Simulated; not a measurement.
# ZrRu, a composed functional: a self-consistent calculation at fixed positions

Program: an electronic-structure code (development build), plane waves with its own PAW datasets. The cell is a known structure type with other elements put in, at an estimated volume. It was generated, and needn't be a real material.

## Input

Lengths are in Å, energies in eV and positions fractional. Keys for the starting density, mixing and convergence are left out.

```yaml
crystal:
  lattice:
    - [0.0, 2.455939, 2.455939]
    - [2.455939, 0.0, 2.455939]
    - [2.455939, 2.455939, 0.0]
  atoms:
    - { symbol: Zr, position: [0.0, 0.0, 0.0] }
    - { symbol: Ru, position: [0.5, 0.5, 0.5] }
kpoints:
  mp_grid: { grid: [6, 6, 6], shift: [0.0, 0.0, 0.0] }
magnetization:
  spin_polarized: false
scf:
  occupations: { method: fermi_dirac }
  lower_state_search: "off"
hamiltonian:
  pseudopotentials: { kind: paw }
  xc: { exchange: r2scan, correlation: pbesol }
basis:
  ecutwfc: 500
```

## Result

- Free energy: -10099.0742 eV per cell, -5049.5371 eV per atom (its zero depends on the PAW datasets)
- Energy extrapolated to zero smearing: -10099.0558 eV per cell
- Valence electrons: 28
- k-points at the start of the run: 16
- Spin: not polarised

Electrons near each atom are the smooth valence density's integral over a sphere (radii in Å: Zr 1.40, Ru 1.40). The spheres may overlap, only waves up to 11 Å⁻¹ are summed, and the values aren't ionic charges.

| Atom | Electrons |
|---|---|
| Zr 1 | 10.92 |
| Ru 2 | 16.06 |

Long-wave Fourier components of the smooth valence density, as its integral over the cell times exp(-iG·r), in electrons:

| h k l | d, Å | Re | Im |
|---|---|---|---|
| 0 0 1 | 2.836 | -3.72 | 0.00 |
| 0 1 0 | 2.836 | -3.72 | 0.00 |
| 1 0 0 | 2.836 | -3.72 | 0.00 |
| 1 1 1 | 2.836 | -3.72 | 0.00 |
| 0 1 1 | 2.456 | 12.5 | 0.00 |
| 1 0 1 | 2.456 | 12.5 | 0.00 |
| 1 1 0 | 2.456 | 12.5 | 0.00 |
| 0 1 -1 | 1.737 | 6.69 | 0.00 |
| 1 0 -1 | 1.737 | 6.69 | 0.00 |
| 1 1 2 | 1.737 | 6.69 | 0.00 |
| 1 2 1 | 1.737 | 6.69 | 0.00 |
| 1 -1 0 | 1.737 | 6.69 | 0.00 |
| 2 1 1 | 1.737 | 6.69 | 0.00 |
| 0 1 2 | 1.481 | -1.63 | 0.00 |

This state isn't known to be the ground state.
